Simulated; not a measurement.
# F10Li2Tm4, PBEsol +U: a self-consistent calculation at fixed positions

Program: an electronic-structure code (development build), plane waves with its own PAW datasets. The cell is a known structure type with other elements put in, at an estimated volume. It was generated, and needn't be a real material.

## Input

Lengths are in Å, energies in eV and positions fractional. Keys for the starting density, mixing and convergence are left out.

```yaml
crystal:
  lattice:
    - [0.0, 5.543783, 0.0]
    - [6.512753, -2.771892, 0.0]
    - [0.588077, 0.0, -6.063066]
  atoms:
    - { symbol: F, position: [0.2891, 0.4392, 0.6852] }
    - { symbol: F, position: [0.8499, 0.5608, 0.8148] }
    - { symbol: F, position: [0.7109, 0.5608, 0.3148] }
    - { symbol: F, position: [0.1501, 0.4392, 0.1852] }
    - { symbol: F, position: [0.5312, 0.8172, 0.9267] }
    - { symbol: F, position: [0.714, 0.1828, 0.5733] }
    - { symbol: F, position: [0.4688, 0.1828, 0.0733] }
    - { symbol: F, position: [0.286, 0.8172, 0.4267] }
    - { symbol: F, position: [0.0682, 0.0, 0.75] }
    - { symbol: F, position: [0.9318, 0.0, 0.25] }
    - { symbol: Li, position: [0.5, 0.5, 0.0] }
    - { symbol: Li, position: [0.0, 0.5, 0.5] }
    - { symbol: Tm, position: [0.66897, 0.79288, 0.56761] }
    - { symbol: Tm, position: [0.87609, 0.20712, 0.93239] }
    - { symbol: Tm, position: [0.33103, 0.20712, 0.43239] }
    - { symbol: Tm, position: [0.12391, 0.79288, 0.06761] }
kpoints:
  mp_grid: { grid: [4, 3, 3], shift: [0.0, 0.5, 0.5] }
magnetization:
  spin_polarized: false
scf:
  occupations: { method: fermi_dirac, width: 0.0518 }
  lower_state_search: "off"
hamiltonian:
  pseudopotentials: { kind: paw }
  xc: pbesol
  hubbard:
    projectors: all-electron-ortho-atomic
    sites: [{ species: Tm, l: f, u: 3.24, j: 0.49 }]
basis:
  ecutwfc: 420
```

## Result

- Free energy: -59613.8333 eV per cell, -3725.8646 eV per atom (its zero depends on the PAW datasets)
- Energy extrapolated to zero smearing: -59613.6901 eV per cell
- Valence electrons: 168
- k-points at the start of the run: 19
- Spin: not polarised

Electrons near each atom are the smooth valence density's integral over a sphere (radii in Å: F 0.96, Li 1.40, Tm 1.40). The spheres may overlap, only waves up to 11 Å⁻¹ are summed, and the values aren't ionic charges.

| Atom | Electrons |
|---|---|
| F 1 | 6.69 |
| F 2 | 6.69 |
| F 3 | 6.69 |
| F 4 | 6.69 |
| F 5 | 6.69 |
| F 6 | 6.69 |
| F 7 | 6.69 |
| F 8 | 6.69 |
| F 9 | 6.70 |
| F 10 | 6.70 |
| Li 11 | 2.86 |
| Li 12 | 2.86 |
| Tm 13 | 20.93 |
| Tm 14 | 20.93 |
| Tm 15 | 20.93 |
| Tm 16 | 20.93 |

Eigenvalues of the Hubbard occupation matrices (for one spin):

- Tm 13 4f: 0.51 0.99 1.00 1.00 1.00 1.00 1.00
- Tm 14 4f: 0.50 0.99 1.00 1.00 1.00 1.00 1.00
- Tm 15 4f: 0.51 0.99 1.00 1.00 1.00 1.00 1.00
- Tm 16 4f: 0.50 0.99 1.00 1.00 1.00 1.00 1.00

Long-wave Fourier components of the smooth valence density, as its integral over the cell times exp(-iG·r), in electrons:

| h k l | d, Å | Re | Im |
|---|---|---|---|
| 0 1 0 | 6.482 | 16.5 | 0.00 |
| 1 0 0 | 5.097 | 9.42 | 0.00 |
| 1 -1 0 | 5.097 | 9.42 | 0.00 |
| 1 0 1 | 3.977 | 8.11 | 0.00 |
| 1 -1 -1 | 3.977 | -8.11 | 0.00 |
| 1 0 -1 | 3.831 | 53.4 | 0.00 |
| 1 -1 1 | 3.831 | -53.4 | 0.00 |
| 1 1 0 | 3.408 | -1.87 | 0.00 |
| 1 -2 0 | 3.408 | -1.87 | 0.00 |
| 0 2 0 | 3.241 | -40.5 | 0.00 |
| 1 1 1 | 3.073 | 51.7 | 0.00 |
| 1 -2 -1 | 3.073 | -51.7 | 0.00 |
| 0 0 2 | 3.031 | 33.1 | 0.00 |
| 1 1 -1 | 2.879 | 29.1 | 0.00 |

This state isn't known to be the ground state.
